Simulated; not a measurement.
# ErP, PBE +U: a self-consistent calculation at fixed positions

Program: an electronic-structure code (development build), plane waves with its own PAW datasets. The cell is a known structure type with other elements put in, then strained and with its atoms displaced. It was generated, and needn't be a real material.

## Input

Lengths are in Å, energies in eV and positions fractional. Keys for the starting density, mixing and convergence are left out.

```yaml
crystal:
  lattice:
    - [0.038925, 2.832844, 2.831563]
    - [2.865152, -0.00017, 2.870658]
    - [2.826787, 2.833573, 0.038196]
  atoms:
    - { symbol: Er, position: [0.979122, 0.078638, 0.020916] }
    - { symbol: P, position: [0.506812, 0.418909, 0.519659] }
kpoints:
  mp_grid: { grid: [6, 6, 6], shift: [0.5, 0.5, 0.0] }
magnetization:
  spin_polarized: false
scf:
  occupations: { method: fermi_dirac }
hamiltonian:
  pseudopotentials: { kind: paw }
  xc: pbe
  hubbard:
    projectors: all-electron-ortho-atomic
    sites: [{ species: Er, l: f, u_eff: 5.89 }]
basis:
  ecutwfc: 420
```

## Result

- Free energy: -12841.0157 eV per cell, -6420.5079 eV per atom (its zero depends on the PAW datasets)
- Energy extrapolated to zero smearing: -12840.9746 eV per cell
- Valence electrons: 27
- k-points at the start of the run: 108
- Spin: not polarised

Electrons near each atom are the smooth valence density's integral over a sphere (radii in Å: Er 1.40, P 1.39). The spheres may overlap, only waves up to 11 Å⁻¹ are summed, and the values aren't ionic charges.

| Atom | Electrons |
|---|---|
| Er 1 | 20.24 |
| P 2 | 4.66 |

Eigenvalues of the Hubbard occupation matrices (for one spin):

- Er 1 4f: 0.00 0.94 0.96 0.97 0.99 0.99 0.99

Long-wave Fourier components of the smooth valence density, as its integral over the cell times exp(-iG·r), in electrons:

| h k l | d, Å | Re | Im |
|---|---|---|---|
| 0 1 0 | 3.298 | 11.7 | -8.47 |
| 1 1 1 | 3.298 | 11.5 | -8.12 |
| 0 0 1 | 3.239 | 13.0 | -1.74 |
| 1 0 0 | 3.238 | 13.0 | 2.10 |
| 1 0 1 | 2.833 | 15.6 | -0.27 |
| 1 1 0 | 2.831 | 14.5 | -4.22 |
| 0 1 1 | 2.826 | 12.8 | -7.54 |
| 1 2 1 | 2.028 | 5.94 | -8.43 |
| 0 1 -1 | 2.003 | 9.86 | -3.46 |
| 2 1 1 | 2.002 | 9.89 | -3.56 |
| 1 1 2 | 2.001 | 8.60 | -5.93 |
| 1 -1 0 | 2.001 | 8.57 | 5.84 |
| 1 0 -1 | 1.973 | 9.98 | 2.63 |
| 1 2 0 | 1.720 | 5.61 | -6.41 |

This state isn't known to be the ground state.
